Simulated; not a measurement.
# CaLa2Sb2, r2SCAN: a self-consistent calculation at fixed positions

Program: an electronic-structure code (development build), plane waves with its own PAW datasets. The cell is a known structure type with other elements put in, at an estimated volume, with no exact symmetry. It was generated, and needn't be a real material.

## Input

Lengths are in Å, energies in eV and positions fractional. Keys for the starting density, mixing and convergence are left out.

```yaml
crystal:
  lattice:
    - [4.88832425, 0.05743716, 0.02226642]
    - [-2.39442057, 4.23283629, 0.03901806]
    - [0.03621822, 0.09419639, 7.99839772]
  atoms:
    - { symbol: Ca, position: [0.028367, 0.049529, 0.994242] }
    - { symbol: La, position: [0.351395, 0.642115, 0.611378] }
    - { symbol: La, position: [0.698788, 0.30199, 0.377751] }
    - { symbol: Sb, position: [0.35124, 0.728999, 0.187949] }
    - { symbol: Sb, position: [0.664008, 0.300202, 0.73868] }
kpoints:
  mp_grid: { grid: [4, 4, 3], shift: [0.0, 0.0, 0.0] }
magnetization:
  spin_polarized: false
scf:
  occupations: { method: fermi_dirac }
  lower_state_search: "off"
hamiltonian:
  pseudopotentials: { kind: paw }
  xc: r2scan
basis:
  ecutwfc: 500
```

## Result

- Free energy: -27353.0324 eV per cell, -5470.6065 eV per atom (its zero depends on the PAW datasets)
- Energy extrapolated to zero smearing: -27352.9677 eV per cell
- Valence electrons: 62
- k-points at the start of the run: 26
- Spin: not polarised

Electrons near each atom are the smooth valence density's integral over a sphere (radii in Å: Ca 1.40, La 1.40, Sb 1.40). The spheres may overlap, only waves up to 11 Å⁻¹ are summed, and the values aren't ionic charges.

| Atom | Electrons |
|---|---|
| Ca 1 | 8.34 |
| La 2 | 8.35 |
| La 3 | 8.35 |
| Sb 4 | 13.31 |
| Sb 5 | 13.44 |

Long-wave Fourier components of the smooth valence density, as its integral over the cell times exp(-iG·r), in electrons:

| h k l | d, Å | Re | Im |
|---|---|---|---|
| 0 0 1 | 7.997 | -0.65 | 0.82 |
| 1 0 0 | 4.282 | -11.4 | 0.27 |
| 0 1 0 | 4.260 | -4.21 | -2.80 |
| 1 -1 0 | 4.197 | -15.1 | 2.48 |
| 0 0 2 | 3.998 | -10.6 | -8.78 |
| 1 0 1 | 3.806 | -2.25 | -5.77 |
| 0 1 1 | 3.797 | 23.4 | 0.37 |
| 1 0 -1 | 3.745 | 18.6 | -5.09 |
| 0 1 -1 | 3.724 | -3.74 | 5.93 |
| 1 -1 -1 | 3.723 | -0.82 | 0.10 |
| 1 -1 1 | 3.710 | 17.1 | 5.03 |
| 1 0 2 | 2.951 | 2.65 | 1.97 |
| 0 1 2 | 2.950 | 19.9 | 3.53 |
| 1 -1 -2 | 2.901 | 6.12 | -0.10 |

This state isn't known to be the ground state.
